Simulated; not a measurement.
# Yb2Ba3TeO4, r2SCAN: a self-consistent calculation at fixed positions

Program: an electronic-structure code (development build), plane waves with its own PAW datasets. The cell is a crystal's, with a point defect. It was generated, and needn't be a real material.

## Input

Lengths are in Å, energies in eV and positions fractional. Keys for the starting density, mixing and convergence are left out.

```yaml
crystal:
  lattice:
    - [4.285289, 0.111738, 0.172283]
    - [0.111738, 4.510225, -0.043835]
    - [0.464514, -0.118189, 11.181589]
  atoms:
    - { symbol: Yb, position: [0.493659, 0.493079, 0.158993] }
    - { symbol: Yb, position: [0.467998, 0.507526, 0.807613] }
    - { symbol: Ba, position: [0.026873, 0.048904, 0.997387] }
    - { symbol: Ba, position: [0.978264, 0.995663, 0.310231] }
    - { symbol: Ba, position: [0.99117, 0.033481, 0.653427] }
    - { symbol: Te, position: [0.510957, 0.49965, 0.513794] }
    - { symbol: O, position: [0.995874, 0.49964, 0.204523] }
    - { symbol: O, position: [0.507028, 0.027803, 0.207262] }
    - { symbol: O, position: [0.013519, 0.50921, 0.799071] }
    - { symbol: O, position: [0.509413, 0.012359, 0.817261] }
kpoints:
  mp_grid: { grid: [4, 4, 2], shift: [0.0, 0.5, 0.0] }
magnetization:
  spin_polarized: false
scf:
  occupations: { method: fermi_dirac }
  lower_state_search: standard
hamiltonian:
  pseudopotentials: { kind: paw }
  xc: r2scan
basis:
  ecutwfc: 500
```

## Result

- Free energy: -54789.2389 eV per cell, -5478.9239 eV per atom (its zero depends on the PAW datasets)
- Energy extrapolated to zero smearing: -54789.0591 eV per cell
- Valence electrons: 118
- k-points at the start of the run: 16
- Spin: not polarised

Electrons near each atom are the smooth valence density's integral over a sphere (radii in Å: Yb 1.40, Ba 1.40, Te 1.40, O 0.95). The spheres may overlap, only waves up to 11 Å⁻¹ are summed, and the values aren't ionic charges.

| Atom | Electrons |
|---|---|
| Yb 1 | 22.28 |
| Yb 2 | 22.41 |
| Ba 3 | 7.38 |
| Ba 4 | 7.52 |
| Ba 5 | 7.42 |
| Te 6 | 14.24 |
| O 7 | 5.73 |
| O 8 | 5.72 |
| O 9 | 5.74 |
| O 10 | 5.67 |

Long-wave Fourier components of the smooth valence density, as its integral over the cell times exp(-iG·r), in electrons:

| h k l | d, Å | Re | Im |
|---|---|---|---|
| 0 0 1 | 11.152 | 13.4 | 2.34 |
| 0 0 2 | 5.576 | -29.7 | -7.43 |
| 0 1 0 | 4.505 | -34.8 | -3.89 |
| 1 0 0 | 4.270 | -33.8 | -3.41 |
| 0 1 -1 | 4.211 | -3.42 | 2.19 |
| 0 1 1 | 4.143 | -6.00 | -5.13 |
| 1 0 1 | 4.102 | -1.63 | -6.60 |
| 1 0 -1 | 3.882 | -9.20 | -1.01 |
| 0 0 3 | 3.717 | -48.1 | -2.51 |
| 0 1 -2 | 3.545 | 12.8 | -7.18 |
| 1 0 2 | 3.534 | 10.6 | 6.82 |
| 0 1 2 | 3.465 | 7.72 | 5.84 |
| 1 0 -2 | 3.263 | 6.85 | -2.16 |
| 1 1 0 | 3.183 | 35.6 | 3.92 |

This state isn't known to be the ground state.
